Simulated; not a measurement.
# Ba3Zn2As4, PBE: a self-consistent calculation at fixed positions

Program: an electronic-structure code (development build), plane waves with its own PAW datasets. The cell is strained, with displaced atoms. It was generated, and needn't be a real material.

## Input

Lengths are in Å, energies in eV and positions fractional. Keys for the starting density, mixing and convergence are left out.

```yaml
crystal:
  lattice:
    - [-0.004574, 4.609424, 0.00233]
    - [8.661827, -2.313314, 0.005586]
    - [2.902533, -0.00633, -6.790154]
  atoms:
    - { symbol: Ba, position: [0.135081, 0.297537, 0.419424] }
    - { symbol: Ba, position: [0.862419, 0.711183, 0.593227] }
    - { symbol: Ba, position: [0.950182, 0.985445, 0.002786] }
    - { symbol: Zn, position: [0.311991, 0.656913, 0.970796] }
    - { symbol: Zn, position: [0.652681, 0.335244, 0.031635] }
    - { symbol: As, position: [0.179409, 0.412421, 0.831817] }
    - { symbol: As, position: [0.770542, 0.57975, 0.178434] }
    - { symbol: As, position: [0.491252, 0.966941, 0.714353] }
    - { symbol: As, position: [0.511668, 0.013312, 0.332675] }
kpoints:
  mp_grid: { grid: [4, 3, 3], shift: [0.0, 0.5, 0.0] }
magnetization:
  spin_polarized: false
scf:
  occupations: { method: gaussian, width: 0.0156 }
  lower_state_search: "off"
hamiltonian:
  pseudopotentials: { kind: paw }
  xc: pbe
basis:
  ecutwfc: 420
```

## Result

- Free energy: -43918.7387 eV per cell, -4879.8599 eV per atom (its zero depends on the PAW datasets)
- Energy extrapolated to zero smearing: -43918.7387 eV per cell
- Valence electrons: 114
- k-points at the start of the run: 19
- Spin: not polarised

Electrons near each atom are the smooth valence density's integral over a sphere (radii in Å: Ba 1.40, Zn 1.40, As 1.40). The spheres may overlap, only waves up to 11 Å⁻¹ are summed, and the values aren't ionic charges.

| Atom | Electrons |
|---|---|
| Ba 1 | 7.34 |
| Ba 2 | 7.35 |
| Ba 3 | 7.40 |
| Zn 4 | 11.13 |
| Zn 5 | 11.06 |
| As 6 | 14.02 |
| As 7 | 14.03 |
| As 8 | 14.02 |
| As 9 | 13.93 |

Long-wave Fourier components of the smooth valence density, as its integral over the cell times exp(-iG·r), in electrons:

| h k l | d, Å | Re | Im |
|---|---|---|---|
| 0 1 0 | 7.965 | -4.71 | 1.73 |
| 0 0 1 | 6.792 | 19.1 | 1.27 |
| 0 1 1 | 6.603 | -23.8 | 1.73 |
| 1 -1 0 | 4.429 | -16.3 | 3.20 |
| 1 0 0 | 4.426 | -14.0 | 2.13 |
| 0 1 -1 | 4.388 | -19.3 | -1.86 |
| 0 2 1 | 4.237 | -16.7 | -0.22 |
| 0 2 0 | 3.983 | 22.1 | 4.39 |
| 1 -1 -1 | 3.913 | 22.6 | 4.49 |
| 1 0 1 | 3.906 | 22.1 | 2.50 |
| 0 1 2 | 3.690 | 3.01 | 1.98 |
| 1 0 -1 | 3.538 | -18.0 | -2.11 |
| 1 -1 1 | 3.536 | -18.2 | -3.15 |
| 1 -2 -1 | 3.486 | 18.8 | -0.37 |

This state isn't known to be the ground state.
